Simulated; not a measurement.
# Rb2La2Cu2S6, PBE: a self-consistent calculation at fixed positions

Program: an electronic-structure code (development build), plane waves with its own PAW datasets. The cell is a known structure type with other elements put in, then strained and with its atoms displaced. It was generated, and needn't be a real material.

## Input

Lengths are in Å, energies in eV and positions fractional. Keys for the starting density, mixing and convergence are left out.

```yaml
crystal:
  lattice:
    - [4.042541, -0.023029, 0.023543]
    - [2.061557, -7.292739, -0.022474]
    - [-0.061006, -0.050726, -10.48986]
  atoms:
    - { symbol: Rb, position: [0.752996, 0.469461, 0.759139] }
    - { symbol: Rb, position: [0.23885, 0.488105, 0.243299] }
    - { symbol: La, position: [0.991818, 0.05003, 0.97771] }
    - { symbol: La, position: [0.990228, 0.038125, 0.499124] }
    - { symbol: Cu, position: [0.445597, 0.085019, 0.734498] }
    - { symbol: Cu, position: [0.464999, 0.959831, 0.256119] }
    - { symbol: S, position: [0.06457, 0.855535, 0.761075] }
    - { symbol: S, position: [0.982006, 0.132349, 0.258917] }
    - { symbol: S, position: [0.422188, 0.24949, 0.937195] }
    - { symbol: S, position: [0.601331, 0.767776, 0.457687] }
    - { symbol: S, position: [0.674318, 0.733604, 0.072603] }
    - { symbol: S, position: [0.364674, 0.241695, 0.564677] }
kpoints:
  mp_grid: { grid: [5, 3, 2], shift: [0.0, 0.5, 0.5] }
magnetization:
  spin_polarized: false
scf:
  occupations: { method: fermi_dirac }
  lower_state_search: "off"
hamiltonian:
  pseudopotentials: { kind: paw }
  xc: pbe
basis:
  ecutwfc: 420
```

## Result

- Free energy: -37709.5167 eV per cell, -3142.4597 eV per atom (its zero depends on the PAW datasets)
- Energy extrapolated to zero smearing: -37709.3482 eV per cell
- Valence electrons: 114
- k-points at the start of the run: 15
- Spin: not polarised

Electrons near each atom are the smooth valence density's integral over a sphere (radii in Å: Rb 1.40, La 1.40, Cu 1.40, S 1.32). The spheres may overlap, only waves up to 11 Å⁻¹ are summed, and the values aren't ionic charges.

| Atom | Electrons |
|---|---|
| Rb 1 | 7.48 |
| Rb 2 | 7.48 |
| La 3 | 8.42 |
| La 4 | 8.44 |
| Cu 5 | 18.66 |
| Cu 6 | 18.65 |
| S 7 | 5.26 |
| S 8 | 5.60 |
| S 9 | 5.59 |
| S 10 | 5.23 |
| S 11 | 5.14 |
| S 12 | 5.62 |

Long-wave Fourier components of the smooth valence density, as its integral over the cell times exp(-iG·r), in electrons:

| h k l | d, Å | Re | Im |
|---|---|---|---|
| 0 0 1 | 10.489 | -2.07 | 1.69 |
| 0 1 0 | 7.281 | 42.2 | -11.3 |
| 0 1 1 | 6.008 | 9.99 | -0.67 |
| 0 1 -1 | 5.954 | -18.5 | 1.02 |
| 0 0 2 | 5.245 | -28.2 | 0.13 |
| 0 1 2 | 4.275 | -11.3 | 3.56 |
| 0 1 -2 | 4.236 | -10.8 | 1.22 |
| 1 1 0 | 3.906 | -22.8 | -6.52 |
| 1 0 0 | 3.884 | -22.0 | -8.37 |
| 1 1 -1 | 3.671 | 10.0 | -0.17 |
| 1 0 -1 | 3.659 | 5.74 | 2.23 |
| 1 1 1 | 3.650 | -4.66 | 2.95 |
| 0 2 0 | 3.640 | 25.2 | -9.65 |
| 1 0 1 | 3.626 | -0.65 | 2.33 |

This state isn't known to be the ground state.
